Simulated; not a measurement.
# Se6ZnV2, PBE: a self-consistent calculation at fixed positions

Program: an electronic-structure code (development build), plane waves with its own PAW datasets. The cell is a known structure type with other elements put in, at an estimated volume. It was generated, and needn't be a real material.

## Input

Lengths are in Å, energies in eV and positions fractional. Keys for the starting density, mixing and convergence are left out.

```yaml
crystal:
  lattice:
    - [0.0, 4.745764, 0.0]
    - [6.219562, -2.372882, 0.0]
    - [3.250054, 0.0, -8.229661]
  atoms:
    - { symbol: Se, position: [0.995, 0.94, 0.716] }
    - { symbol: Se, position: [0.055, 0.06, 0.284] }
    - { symbol: Se, position: [0.703, 0.384, 0.432] }
    - { symbol: Se, position: [0.319, 0.616, 0.568] }
    - { symbol: Se, position: [0.703, 0.304, 0.891] }
    - { symbol: Se, position: [0.399, 0.696, 0.109] }
    - { symbol: Zn, position: [0.0, 0.0, 0.0] }
    - { symbol: V, position: [0.826, 0.618, 0.653] }
    - { symbol: V, position: [0.208, 0.382, 0.347] }
kpoints:
  mp_grid: { grid: [4, 3, 3], shift: [0.0, 0.0, 0.5] }
magnetization:
  spin_polarized: false
scf:
  occupations: { method: fermi_dirac, width: 0.0141 }
  lower_state_search: "off"
hamiltonian:
  pseudopotentials: { kind: paw }
  xc: pbe
basis:
  ecutwfc: 420
```

## Result

- Free energy: -41960.9041 eV per cell, -4662.3227 eV per atom (its zero depends on the PAW datasets)
- Energy extrapolated to zero smearing: -41960.9039 eV per cell
- Valence electrons: 134
- k-points at the start of the run: 19
- Spin: not polarised

Electrons near each atom are the smooth valence density's integral over a sphere (radii in Å: Se 1.40, Zn 1.40, V 1.40). The spheres may overlap, only waves up to 11 Å⁻¹ are summed, and the values aren't ionic charges.

| Atom | Electrons |
|---|---|
| Se 1 | 14.96 |
| Se 2 | 14.96 |
| Se 3 | 14.99 |
| Se 4 | 14.99 |
| Se 5 | 14.93 |
| Se 6 | 14.93 |
| Zn 7 | 10.87 |
| V 8 | 12.26 |
| V 9 | 12.26 |

Long-wave Fourier components of the smooth valence density, as its integral over the cell times exp(-iG·r), in electrons:

| h k l | d, Å | Re | Im |
|---|---|---|---|
| 0 0 1 | 8.230 | -13.0 | 0.00 |
| 0 1 1 | 5.850 | 12.8 | 0.00 |
| 0 1 0 | 5.785 | -10.2 | 0.00 |
| 1 0 0 | 4.391 | 18.8 | 0.61 |
| 1 -1 0 | 4.391 | 18.8 | 0.61 |
| 0 1 2 | 4.149 | 31.8 | 0.00 |
| 1 0 1 | 4.120 | -24.7 | 10.2 |
| 1 -1 -1 | 4.120 | -24.7 | 10.2 |
| 0 0 2 | 4.115 | 1.19 | 0.00 |
| 0 1 -1 | 4.080 | 35.4 | 0.00 |
| 1 0 -1 | 3.667 | 19.1 | -1.48 |
| 1 -1 1 | 3.667 | 19.1 | -1.48 |
| 1 0 2 | 3.236 | -37.8 | 9.56 |
| 1 -1 -2 | 3.236 | -37.8 | 9.56 |

This state isn't known to be the ground state.
